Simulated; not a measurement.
# Se8Cu4Cd2Ge2, PBE: a self-consistent calculation at fixed positions

Program: an electronic-structure code (development build), plane waves with its own PAW datasets. The cell is a known structure type with other elements put in, then strained and with its atoms displaced. It was generated, and needn't be a real material.

## Input

Lengths are in Å, energies in eV and positions fractional. Keys for the starting density, mixing and convergence are left out.

```yaml
crystal:
  lattice:
    - [8.013769, 0.104955, -0.015714]
    - [0.089441, 6.857513, -0.044199]
    - [-0.012868, -0.042473, 6.571566]
  atoms:
    - { symbol: Se, position: [0.228854, 0.327509, 0.364208] }
    - { symbol: Se, position: [0.281644, 0.647984, 0.862556] }
    - { symbol: Se, position: [0.751267, 0.366335, 0.320506] }
    - { symbol: Se, position: [0.720859, 0.680316, 0.869453] }
    - { symbol: Se, position: [0.003148, 0.204881, 0.85525] }
    - { symbol: Se, position: [0.507341, 0.82936, 0.345719] }
    - { symbol: Cu, position: [0.232545, 0.368809, 0.026629] }
    - { symbol: Cu, position: [0.231024, 0.715887, 0.511897] }
    - { symbol: Cu, position: [0.741352, 0.319683, 0.000488] }
    - { symbol: Cu, position: [0.717997, 0.67268, 0.49931] }
    - { symbol: Se, position: [0.98096, 0.85332, 0.372846] }
    - { symbol: Se, position: [0.500572, 0.131456, 0.891484] }
    - { symbol: Cd, position: [0.994502, 0.853203, 0.952994] }
    - { symbol: Cd, position: [0.515149, 0.179867, 0.507601] }
    - { symbol: Ge, position: [0.002451, 0.172397, 0.494676] }
    - { symbol: Ge, position: [0.508663, 0.814937, 0.957504] }
kpoints:
  mp_grid: { grid: [3, 3, 3], shift: [0.5, 0.0, 0.0] }
magnetization:
  spin_polarized: false
scf:
  occupations: { method: fermi_dirac }
  lower_state_search: "off"
hamiltonian:
  pseudopotentials: { kind: paw }
  xc: pbe
basis:
  ecutwfc: 420
```

## Result

- Free energy: -95354.1858 eV per cell, -5959.6366 eV per atom (its zero depends on the PAW datasets)
- Energy extrapolated to zero smearing: -95354.1790 eV per cell
- Valence electrons: 272
- k-points at the start of the run: 14
- Spin: not polarised

Electrons near each atom are the smooth valence density's integral over a sphere (radii in Å: Se 1.40, Cu 1.40, Cd 1.40, Ge 1.40). The spheres may overlap, only waves up to 11 Å⁻¹ are summed, and the values aren't ionic charges.

| Atom | Electrons |
|---|---|
| Se 1 | 15.19 |
| Se 2 | 15.28 |
| Se 3 | 15.28 |
| Se 4 | 15.53 |
| Se 5 | 15.18 |
| Se 6 | 15.18 |
| Cu 7 | 18.71 |
| Cu 8 | 18.44 |
| Cu 9 | 18.77 |
| Cu 10 | 18.70 |
| Se 11 | 15.12 |
| Se 12 | 15.23 |
| Cd 13 | 18.77 |
| Cd 14 | 18.80 |
| Ge 15 | 13.08 |
| Ge 16 | 13.78 |

Long-wave Fourier components of the smooth valence density, as its integral over the cell times exp(-iG·r), in electrons:

| h k l | d, Å | Re | Im |
|---|---|---|---|
| 1 0 0 | 8.012 | -4.14 | 5.18 |
| 0 1 0 | 6.855 | -3.77 | 3.30 |
| 0 0 1 | 6.571 | 3.89 | 2.92 |
| 1 1 0 | 5.277 | 1.78 | -2.41 |
| 1 -1 0 | 5.143 | 2.44 | 6.59 |
| 1 0 -1 | 5.090 | 0.96 | 3.32 |
| 1 0 1 | 5.072 | 6.04 | 0.98 |
| 0 1 -1 | 4.774 | 4.36 | -19.0 |
| 0 1 1 | 4.714 | -17.2 | -6.73 |
| 1 1 -1 | 4.139 | 4.13 | -0.23 |
| 1 1 1 | 4.090 | 1.00 | 7.71 |
| 1 -1 1 | 4.064 | -6.02 | 9.99 |
| 1 -1 -1 | 4.036 | 2.04 | 14.9 |
| 2 0 0 | 4.006 | -7.90 | -20.4 |

This state isn't known to be the ground state.
